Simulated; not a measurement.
# CsCl, Hartree-Fock: a self-consistent calculation at fixed positions

Program: an electronic-structure code (development build), plane waves with its own PAW datasets. The cell is a known structure type with other elements put in, at an estimated volume. It was generated, and needn't be a real material.

## Input

Lengths are in Å, energies in eV and positions fractional. Keys for the starting density, mixing and convergence are left out.

```yaml
crystal:
  lattice:
    - [4.218996, 0.0, 0.0]
    - [0.0, 4.218996, 0.0]
    - [0.0, 0.0, 4.218996]
  atoms:
    - { symbol: Cs, position: [0.0, 0.0, 0.0] }
    - { symbol: Cl, position: [0.5, 0.5, 0.5] }
kpoints:
  mp_grid: { grid: [3, 3, 3], shift: [0, 0, 0] }
magnetization:
  spin_polarized: false
scf:
  occupations: { method: fermi_dirac }
hamiltonian:
  pseudopotentials: { kind: paw }
  xc: hf
basis:
  ecutwfc: 420
```

## Result

The hybrid ran on the mesh above. Its free energy and density were then corrected to a 4×4×4 mesh, by adding the change that a PBE run showed between the two meshes.

- Free energy: -6675.1322 eV per cell, -3337.5661 eV per atom (its zero depends on the PAW datasets)
- Valence electrons: 16
- k-points at the start of the run: 4
- Spin: not polarised

Electrons near each atom are the smooth valence density's integral over a sphere (radii in Å: Cs 1.40, Cl 1.28). The spheres may overlap, only waves up to 11 Å⁻¹ are summed, and the values aren't ionic charges.

| Atom | Electrons |
|---|---|
| Cs 1 | 6.66 |
| Cl 2 | 6.25 |

Long-wave Fourier components of the smooth valence density, as its integral over the cell times exp(-iG·r), in electrons:

| h k l | d, Å | Re | Im |
|---|---|---|---|
| 0 0 1 | 4.219 | -0.25 | 0.00 |
| 0 1 0 | 4.219 | -0.25 | 0.00 |
| 1 0 0 | 4.219 | -0.25 | 0.00 |
| 0 1 1 | 2.983 | 6.48 | 0.00 |
| 0 1 -1 | 2.983 | 6.48 | 0.00 |
| 1 0 1 | 2.983 | 6.48 | 0.00 |
| 1 0 -1 | 2.983 | 6.48 | 0.00 |
| 1 1 0 | 2.983 | 6.48 | 0.00 |
| 1 -1 0 | 2.983 | 6.48 | 0.00 |
| 1 1 1 | 2.436 | -0.65 | 0.00 |
| 1 1 -1 | 2.436 | -0.65 | 0.00 |
| 1 -1 1 | 2.436 | -0.65 | 0.00 |
| 1 -1 -1 | 2.436 | -0.65 | 0.00 |
| 0 0 2 | 2.110 | 2.44 | 0.00 |

This state isn't known to be the ground state.
